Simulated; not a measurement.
# H2Cl2Lu2, PBE: a self-consistent calculation at fixed positions

Program: an electronic-structure code (development build), plane waves with its own PAW datasets. The cell is a known structure type with other elements put in, then strained and with its atoms displaced. It was generated, and needn't be a real material.

## Input

Lengths are in Å, energies in eV and positions fractional. Keys for the starting density, mixing and convergence are left out.

```yaml
crystal:
  lattice:
    - [1.814839, 3.377559, 0.124349]
    - [-1.818738, 3.37981, 0.04981]
    - [-1.635101, 1.373318, 9.028319]
  atoms:
    - { symbol: H, position: [0.20043, 0.648634, 0.582995] }
    - { symbol: H, position: [0.772508, 0.389493, 0.398697] }
    - { symbol: Cl, position: [0.419167, 0.276696, 0.177738] }
    - { symbol: Cl, position: [0.548036, 0.764459, 0.839294] }
    - { symbol: Lu, position: [0.144629, 0.802819, 0.380348] }
    - { symbol: Lu, position: [0.935334, 0.165473, 0.644737] }
kpoints:
  mp_grid: { grid: [6, 6, 2], shift: [0.0, 0.0, 0.0] }
magnetization:
  spin_polarized: false
scf:
  occupations: { method: cold, width: 0.1184 }
  lower_state_search: "off"
hamiltonian:
  pseudopotentials: { kind: paw }
  xc: pbe
basis:
  ecutwfc: 420
```

## Result

- Free energy: -31662.2659 eV per cell, -5277.0443 eV per atom (its zero depends on the PAW datasets)
- Energy extrapolated to zero smearing: -31662.2649 eV per cell
- Valence electrons: 66
- k-points at the start of the run: 40
- Spin: not polarised

Electrons near each atom are the smooth valence density's integral over a sphere (radii in Å: H 0.66, Cl 1.28, Lu 1.40). The spheres may overlap, only waves up to 11 Å⁻¹ are summed, and the values aren't ionic charges.

| Atom | Electrons |
|---|---|
| H 1 | 0.78 |
| H 2 | 0.73 |
| Cl 3 | 6.20 |
| Cl 4 | 6.24 |
| Lu 5 | 23.03 |
| Lu 6 | 22.94 |

Long-wave Fourier components of the smooth valence density, as its integral over the cell times exp(-iG·r), in electrons:

| h k l | d, Å | Re | Im |
|---|---|---|---|
| 0 0 1 | 9.022 | -27.1 | 2.04 |
| 0 0 2 | 4.511 | -8.12 | 1.18 |
| 1 1 0 | 3.328 | 29.7 | -4.82 |
| 1 1 1 | 3.316 | -5.29 | 1.66 |
| 1 0 0 | 3.195 | 20.5 | -7.72 |
| 0 1 1 | 3.176 | 7.22 | 1.50 |
| 0 1 0 | 3.123 | 13.4 | 1.64 |
| 1 0 -1 | 3.067 | -4.57 | 0.38 |
| 0 0 3 | 3.007 | 19.8 | -5.23 |
| 1 0 1 | 2.959 | -36.5 | 10.7 |
| 1 1 -1 | 2.958 | -38.8 | 2.16 |
| 1 1 2 | 2.935 | -9.47 | 4.87 |
| 0 1 2 | 2.882 | -36.1 | 3.09 |
| 0 1 -1 | 2.769 | -24.1 | -6.26 |

This state isn't known to be the ground state.
